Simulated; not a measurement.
# BSe, r2SCAN: a self-consistent calculation at fixed positions

Program: an electronic-structure code (development build), plane waves with its own PAW datasets. The cell is a known structure type with other elements put in, then strained and with its atoms displaced. It was generated, and needn't be a real material.

## Input

Lengths are in Å, energies in eV and positions fractional. Keys for the starting density, mixing and convergence are left out.

```yaml
crystal:
  lattice:
    - [0.036138, 2.348464, 2.409798]
    - [2.378927, 0.0867, 2.359236]
    - [2.409313, 2.328287, 0.056315]
  atoms:
    - { symbol: B, position: [0.490768, 0.527859, 0.588683] }
    - { symbol: Se, position: [0.008861, 0.966115, 0.010299] }
kpoints:
  mp_grid: { grid: [7, 7, 7], shift: [0.0, 0.0, 0.0] }
magnetization:
  spin_polarized: false
scf:
  occupations: { method: fermi_dirac }
  lower_state_search: "off"
hamiltonian:
  pseudopotentials: { kind: paw }
  xc: r2scan
basis:
  ecutwfc: 500
```

## Result

- Free energy: -5632.9674 eV per cell, -2816.4837 eV per atom (its zero depends on the PAW datasets)
- Energy extrapolated to zero smearing: -5632.9561 eV per cell
- Valence electrons: 19
- k-points at the start of the run: 172
- Spin: not polarised

Electrons near each atom are the smooth valence density's integral over a sphere (radii in Å: B 1.15, Se 1.40). The spheres may overlap, only waves up to 11 Å⁻¹ are summed, and the values aren't ionic charges.

| Atom | Electrons |
|---|---|
| B 1 | 2.71 |
| Se 2 | 15.32 |

Long-wave Fourier components of the smooth valence density, as its integral over the cell times exp(-iG·r), in electrons:

| h k l | d, Å | Re | Im |
|---|---|---|---|
| 1 1 1 | 2.774 | 9.34 | 1.66 |
| 1 0 0 | 2.717 | 9.04 | -0.62 |
| 0 0 1 | 2.685 | 9.12 | -0.08 |
| 0 1 0 | 2.638 | 8.68 | 2.28 |
| 0 1 1 | 2.375 | 9.65 | 0.82 |
| 1 1 0 | 2.354 | 9.75 | 1.32 |
| 1 0 1 | 2.292 | 9.45 | -1.43 |
| 2 1 1 | 1.682 | 6.55 | 0.13 |
| 1 1 2 | 1.673 | 6.42 | 0.06 |
| 1 2 1 | 1.673 | 6.18 | 1.81 |
| 1 0 -1 | 1.671 | 6.49 | 0.14 |
| 1 -1 0 | 1.627 | 6.03 | -1.62 |
| 0 1 -1 | 1.606 | 5.94 | 1.71 |
| 1 2 2 | 1.445 | 5.20 | 1.22 |

This state isn't known to be the ground state.
